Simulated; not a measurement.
# NaSiRb2Br6, Hartree-Fock: a self-consistent calculation at fixed positions

Program: an electronic-structure code (development build), plane waves with its own PAW datasets. The cell is a known structure type with other elements put in, then strained and with its atoms displaced. It was generated, and needn't be a real material.

## Input

Lengths are in Å, energies in eV and positions fractional. Keys for the starting density, mixing and convergence are left out.

```yaml
crystal:
  lattice:
    - [0.029093, 5.14294, 4.909001]
    - [5.076426, 0.044583, 4.893512]
    - [5.22525, 5.276274, -0.104241]
  atoms:
    - { symbol: Na, position: [0.520301, 0.494325, 0.495786] }
    - { symbol: Si, position: [0.00153, 0.006485, 0.000879] }
    - { symbol: Rb, position: [0.228799, 0.245406, 0.275338] }
    - { symbol: Rb, position: [0.755668, 0.757254, 0.738387] }
    - { symbol: Br, position: [0.775868, 0.229937, 0.224709] }
    - { symbol: Br, position: [0.253601, 0.767679, 0.225026] }
    - { symbol: Br, position: [0.237679, 0.762575, 0.750841] }
    - { symbol: Br, position: [0.769629, 0.245943, 0.758523] }
    - { symbol: Br, position: [0.236003, 0.24109, 0.76323] }
    - { symbol: Br, position: [0.766261, 0.779188, 0.242081] }
kpoints:
  mp_grid: { grid: [2, 2, 2], shift: [0, 0, 0] }
magnetization:
  spin_polarized: false
scf:
  occupations: { method: fermi_dirac }
hamiltonian:
  pseudopotentials: { kind: paw }
  xc: hf
basis:
  ecutwfc: 420
```

## Result

The hybrid ran on the mesh above. Its free energy and density were then corrected to a 3×3×3 mesh, by adding the change that a PBE run showed between the two meshes.

- Free energy: -25028.0684 eV per cell, -2502.8068 eV per atom (its zero depends on the PAW datasets)
- Valence electrons: 73
- k-points at the start of the run: 8
- Spin: not polarised

Electrons near each atom are the smooth valence density's integral over a sphere (radii in Å: Na 1.40, Si 1.40, Rb 1.40, Br 1.40). The spheres may overlap, only waves up to 11 Å⁻¹ are summed, and the values aren't ionic charges.

| Atom | Electrons |
|---|---|
| Na 1 | 8.46 |
| Si 2 | 3.55 |
| Rb 3 | 7.45 |
| Rb 4 | 7.45 |
| Br 5 | 6.31 |
| Br 6 | 6.24 |
| Br 7 | 6.23 |
| Br 8 | 6.26 |
| Br 9 | 6.30 |
| Br 10 | 6.31 |

Long-wave Fourier components of the smooth valence density, as its integral over the cell times exp(-iG·r), in electrons:

| h k l | d, Å | Re | Im |
|---|---|---|---|
| 0 0 1 | 6.024 | -4.14 | 0.05 |
| 1 1 1 | 5.859 | -2.10 | 0.27 |
| 1 0 0 | 5.822 | -1.20 | 0.85 |
| 0 1 0 | 5.797 | -1.64 | -0.41 |
| 1 0 1 | 5.184 | 7.58 | -0.57 |
| 0 1 1 | 5.133 | 7.72 | -0.73 |
| 1 1 0 | 4.952 | 7.67 | -2.02 |
| 1 1 2 | 3.712 | 11.1 | -2.64 |
| 0 1 -1 | 3.611 | 11.0 | 1.03 |
| 1 0 -1 | 3.606 | 10.8 | -0.29 |
| 1 -1 0 | 3.587 | 11.0 | 0.61 |
| 2 1 1 | 3.551 | 11.0 | 0.84 |
| 1 2 1 | 3.523 | 11.2 | -0.76 |
| 1 0 2 | 3.162 | -5.52 | 0.40 |

This state isn't known to be the ground state.
